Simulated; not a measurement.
# SnF2, HSE06: a self-consistent calculation at fixed positions

Program: an electronic-structure code (development build), plane waves with its own PAW datasets. The cell is a known structure type with other elements put in, at an estimated volume. It was generated, and needn't be a real material.

## Input

Lengths are in Å, energies in eV and positions fractional. Keys for the starting density, mixing and convergence are left out.

```yaml
crystal:
  lattice:
    - [0.0, 2.78644, 2.78644]
    - [2.78644, 0.0, 2.78644]
    - [2.78644, 2.78644, 0.0]
  atoms:
    - { symbol: Sn, position: [0.0, 0.0, 0.0] }
    - { symbol: F, position: [0.25, 0.25, 0.25] }
    - { symbol: F, position: [0.75, 0.75, 0.75] }
kpoints:
  mp_grid: { grid: [3, 3, 3], shift: [0, 0, 0] }
magnetization:
  spin_polarized: false
scf:
  occupations: { method: fermi_dirac }
hamiltonian:
  pseudopotentials: { kind: paw }
  xc: hse06
basis:
  ecutwfc: 420
```

## Result

The hybrid ran on the mesh above. Its free energy and density were then corrected to a 6×6×6 mesh, by adding the change that a PBE run showed between the two meshes.

- Free energy: -7645.0292 eV per cell, -2548.3431 eV per atom (its zero depends on the PAW datasets)
- Valence electrons: 28
- k-points at the start of the run: 4
- Spin: not polarised

Electrons near each atom are the smooth valence density's integral over a sphere (radii in Å: Sn 1.40, F 0.96). The spheres may overlap, only waves up to 11 Å⁻¹ are summed, and the values aren't ionic charges.

| Atom | Electrons |
|---|---|
| Sn 1 | 11.97 |
| F 2 | 6.76 |
| F 3 | 6.76 |

Long-wave Fourier components of the smooth valence density, as the integral over the cell of the density times exp(-iG·r), in electrons:

| h k l | d, Å | Re | Im |
|---|---|---|---|
| 0 0 1 | 3.217 | 8.61 | 0.00 |
| 0 1 0 | 3.217 | 8.61 | 0.00 |
| 1 0 0 | 3.217 | 8.61 | 0.00 |
| 1 1 1 | 3.217 | 8.61 | 0.00 |
| 0 1 1 | 2.786 | -3.00 | 0.00 |
| 1 0 1 | 2.786 | -3.00 | 0.00 |
| 1 1 0 | 2.786 | -3.00 | 0.00 |
| 0 1 -1 | 1.970 | 13.1 | 0.00 |
| 1 0 -1 | 1.970 | 13.1 | 0.00 |
| 1 1 2 | 1.970 | 13.1 | 0.00 |
| 1 2 1 | 1.970 | 13.1 | 0.00 |
| 1 -1 0 | 1.970 | 13.1 | 0.00 |
| 2 1 1 | 1.970 | 13.1 | 0.00 |
| 0 1 2 | 1.680 | 4.06 | 0.00 |

This state isn't known to be the ground state.
